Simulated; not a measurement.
# HgCa2Tl2, PBE: a self-consistent calculation at fixed positions

Program: an electronic-structure code (development build), plane waves with its own PAW datasets. The cell is a crystal's, with a point defect. It was generated, and needn't be a real material.

## Input

Lengths are in Å, energies in eV and positions fractional. Keys for the starting density, mixing and convergence are left out.

```yaml
crystal:
  lattice:
    - [4.672522, 0.010529, 0.002698]
    - [-2.327143, 4.059576, -0.007289]
    - [0.004049, -0.010292, 7.147915]
  atoms:
    - { symbol: Hg, position: [0.397514, 0.704412, 0.23725] }
    - { symbol: Ca, position: [0.924325, 0.915504, 0.012688] }
    - { symbol: Ca, position: [0.983187, 0.043207, 0.473135] }
    - { symbol: Tl, position: [0.33764, 0.694217, 0.756489] }
    - { symbol: Tl, position: [0.661275, 0.317432, 0.240841] }
kpoints:
  mp_grid: { grid: [5, 5, 3], shift: [0.5, 0.0, 0.0] }
magnetization:
  spin_polarized: false
scf:
  occupations: { method: fermi_dirac }
  lower_state_search: "off"
hamiltonian:
  pseudopotentials: { kind: paw }
  xc: pbe
basis:
  ecutwfc: 420
```

## Result

- Free energy: -40334.9333 eV per cell, -8066.9867 eV per atom (its zero depends on the PAW datasets)
- Energy extrapolated to zero smearing: -40334.8887 eV per cell
- Valence electrons: 66
- k-points at the start of the run: 38
- Spin: not polarised

Electrons near each atom are the smooth valence density's integral over a sphere (radii in Å: Hg 1.40, Ca 1.40, Tl 1.40). The spheres may overlap, only waves up to 11 Å⁻¹ are summed, and the values aren't ionic charges.

| Atom | Electrons |
|---|---|
| Hg 1 | 18.94 |
| Ca 2 | 8.59 |
| Ca 3 | 8.49 |
| Tl 4 | 11.30 |
| Tl 5 | 11.66 |

Long-wave Fourier components of the smooth valence density, as its integral over the cell times exp(-iG·r), in electrons:

| h k l | d, Å | Re | Im |
|---|---|---|---|
| 0 0 1 | 7.148 | 2.70 | -20.3 |
| 0 1 0 | 4.065 | 1.48 | 16.6 |
| 1 0 0 | 4.059 | -8.69 | -5.19 |
| 1 -1 0 | 4.043 | -2.62 | 16.0 |
| 0 0 2 | 3.574 | -18.0 | -1.44 |
| 0 1 -1 | 3.538 | 0.29 | 2.79 |
| 1 0 -1 | 3.530 | -7.54 | -8.06 |
| 0 1 1 | 3.529 | -2.61 | 8.87 |
| 1 0 1 | 3.529 | 3.71 | 11.4 |
| 1 -1 1 | 3.523 | 0.21 | 1.18 |
| 1 -1 -1 | 3.515 | -0.92 | -4.58 |
| 0 1 -2 | 2.688 | 15.1 | -11.1 |
| 1 0 -2 | 2.683 | 24.2 | 6.86 |
| 1 0 2 | 2.682 | 24.5 | 11.9 |

This state isn't known to be the ground state.
